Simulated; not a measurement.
# Na4HgP2, LDA: a self-consistent calculation at fixed positions

Program: an electronic-structure code (development build), plane waves with its own PAW datasets. The cell matches entry 7222946 of the Crystallography Open Database, at 1.020 times its volume per atom.

## Input

Lengths are in Å, energies in eV and positions fractional. Keys for the starting density, mixing and convergence are left out.

```yaml
crystal:
  lattice:
    - [2.52035705, 1.45513378, 8.53773972]
    - [-2.52035705, 1.45513378, 8.53773972]
    - [0.0, -2.9102575, 8.53773972]
  atoms:
    - { symbol: Na, position: [0.2075, 0.2075, 0.2075] }
    - { symbol: Na, position: [0.7925, 0.7925, 0.7925] }
    - { symbol: Hg, position: [0.0, 0.0, 0.0] }
    - { symbol: P, position: [0.0933, 0.0933, 0.0933] }
    - { symbol: P, position: [0.9067, 0.9067, 0.9067] }
    - { symbol: Na, position: [0.4019, 0.4019, 0.4019] }
    - { symbol: Na, position: [0.5981, 0.5981, 0.5981] }
kpoints:
  mp_grid: { grid: [4, 4, 4], shift: [0.5, 0.5, 0.5] }
magnetization:
  spin_polarized: false
scf:
  occupations: { method: fermi_dirac, width: 0.0119 }
  lower_state_search: "off"
hamiltonian:
  pseudopotentials: { kind: paw }
  xc: lda
basis:
  ecutwfc: 420
```

## Result

- Free energy: -20843.2169 eV per cell, -2977.6024 eV per atom (its zero depends on the PAW datasets)
- Energy extrapolated to zero smearing: -20843.2169 eV per cell
- Valence electrons: 66
- k-points at the start of the run: 10
- Spin: not polarised

Electrons near each atom are the smooth valence density's integral over a sphere (radii in Å: Na 1.40, Hg 1.40, P 1.39). The spheres may overlap, only waves up to 11 Å⁻¹ are summed, and the values aren't ionic charges.

| Atom | Electrons |
|---|---|
| Na 1 | 8.27 |
| Na 2 | 8.27 |
| Hg 3 | 18.74 |
| P 4 | 4.42 |
| P 5 | 4.42 |
| Na 6 | 8.27 |
| Na 7 | 8.27 |

Long-wave Fourier components of the smooth valence density, as its integral over the cell times exp(-iG·r), in electrons:

| h k l | d, Å | Re | Im |
|---|---|---|---|
| 1 1 1 | 8.538 | 9.45 | 0.00 |
| 0 1 0 | 4.303 | 12.7 | 0.00 |
| 1 0 0 | 4.303 | 12.7 | 0.00 |
| 0 0 1 | 4.303 | 12.7 | 0.00 |
| 2 2 2 | 4.269 | -2.83 | 0.00 |
| 0 1 1 | 4.132 | 9.89 | 0.00 |
| 1 0 1 | 4.132 | 9.89 | 0.00 |
| 1 1 0 | 4.132 | 9.89 | 0.00 |
| 1 2 1 | 3.607 | 6.44 | 0.00 |
| 2 1 1 | 3.607 | 6.44 | 0.00 |
| 1 1 2 | 3.607 | 6.44 | 0.00 |
| 2 2 1 | 3.323 | 36.4 | 0.00 |
| 1 2 2 | 3.323 | 36.4 | 0.00 |
| 2 1 2 | 3.323 | 36.4 | 0.00 |

This state isn't known to be the ground state.
